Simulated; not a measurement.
# F6KRb2Bi, PBE: a self-consistent calculation at fixed positions

Program: an electronic-structure code (development build), plane waves with its own PAW datasets. The cell is strained, with displaced atoms. It was generated, and needn't be a real material.

## Input

Lengths are in Å, energies in eV and positions fractional. Keys for the starting density, mixing and convergence are left out.

```yaml
crystal:
  lattice:
    - [-0.003029, 4.585051, 4.658206]
    - [4.615494, -0.140589, 4.795766]
    - [4.491444, 4.598561, -0.016539]
  atoms:
    - { symbol: F, position: [0.750049, 0.229447, 0.249476] }
    - { symbol: F, position: [0.229413, 0.761254, 0.242102] }
    - { symbol: F, position: [0.247611, 0.752507, 0.756772] }
    - { symbol: F, position: [0.772372, 0.238326, 0.761199] }
    - { symbol: F, position: [0.243193, 0.233386, 0.763671] }
    - { symbol: F, position: [0.776322, 0.76593, 0.235445] }
    - { symbol: K, position: [0.518427, 0.501605, 0.489359] }
    - { symbol: Rb, position: [0.243565, 0.247451, 0.247983] }
    - { symbol: Rb, position: [0.747327, 0.745453, 0.758623] }
    - { symbol: Bi, position: [0.01412, 0.004593, 0.987764] }
kpoints:
  mp_grid: { grid: [4, 3, 4], shift: [0.0, 0.5, 0.0] }
magnetization:
  spin_polarized: false
scf:
  occupations: { method: gaussian, width: 0.0223 }
  lower_state_search: "off"
hamiltonian:
  pseudopotentials: { kind: paw }
  xc: pbe
basis:
  ecutwfc: 420
```

## Result

- Free energy: -25328.3807 eV per cell, -2532.8381 eV per atom (its zero depends on the PAW datasets)
- Energy extrapolated to zero smearing: -25328.3807 eV per cell
- Valence electrons: 84
- k-points at the start of the run: 26
- Spin: not polarised

Electrons near each atom are the smooth valence density's integral over a sphere (radii in Å: F 0.96, K 1.40, Rb 1.40, Bi 1.40). The spheres may overlap, only waves up to 11 Å⁻¹ are summed, and the values aren't ionic charges.

| Atom | Electrons |
|---|---|
| F 1 | 6.70 |
| F 2 | 6.70 |
| F 3 | 6.70 |
| F 4 | 6.71 |
| F 5 | 6.70 |
| F 6 | 6.69 |
| K 7 | 7.99 |
| Rb 8 | 7.43 |
| Rb 9 | 7.43 |
| Bi 10 | 12.79 |

Long-wave Fourier components of the smooth valence density, as its integral over the cell times exp(-iG·r), in electrons:

| h k l | d, Å | Re | Im |
|---|---|---|---|
| 0 1 0 | 5.523 | 7.65 | -0.18 |
| 0 0 1 | 5.327 | 7.06 | 0.36 |
| 1 0 0 | 5.313 | 7.79 | -0.27 |
| 1 1 1 | 5.306 | 8.20 | -0.11 |
| 1 1 0 | 4.732 | 18.5 | -1.24 |
| 1 0 1 | 4.659 | 18.5 | -1.28 |
| 0 1 1 | 4.553 | 18.2 | 0.34 |
| 0 1 -1 | 3.375 | 12.4 | -0.18 |
| 1 2 1 | 3.323 | 12.4 | -1.20 |
| 1 -1 0 | 3.301 | 12.0 | -1.13 |
| 2 1 1 | 3.268 | 12.2 | 0.65 |
| 1 0 -1 | 3.240 | 11.5 | -1.47 |
| 1 1 2 | 3.213 | 11.6 | -0.18 |
| 1 2 0 | 2.893 | 0.90 | -0.09 |

This state isn't known to be the ground state.
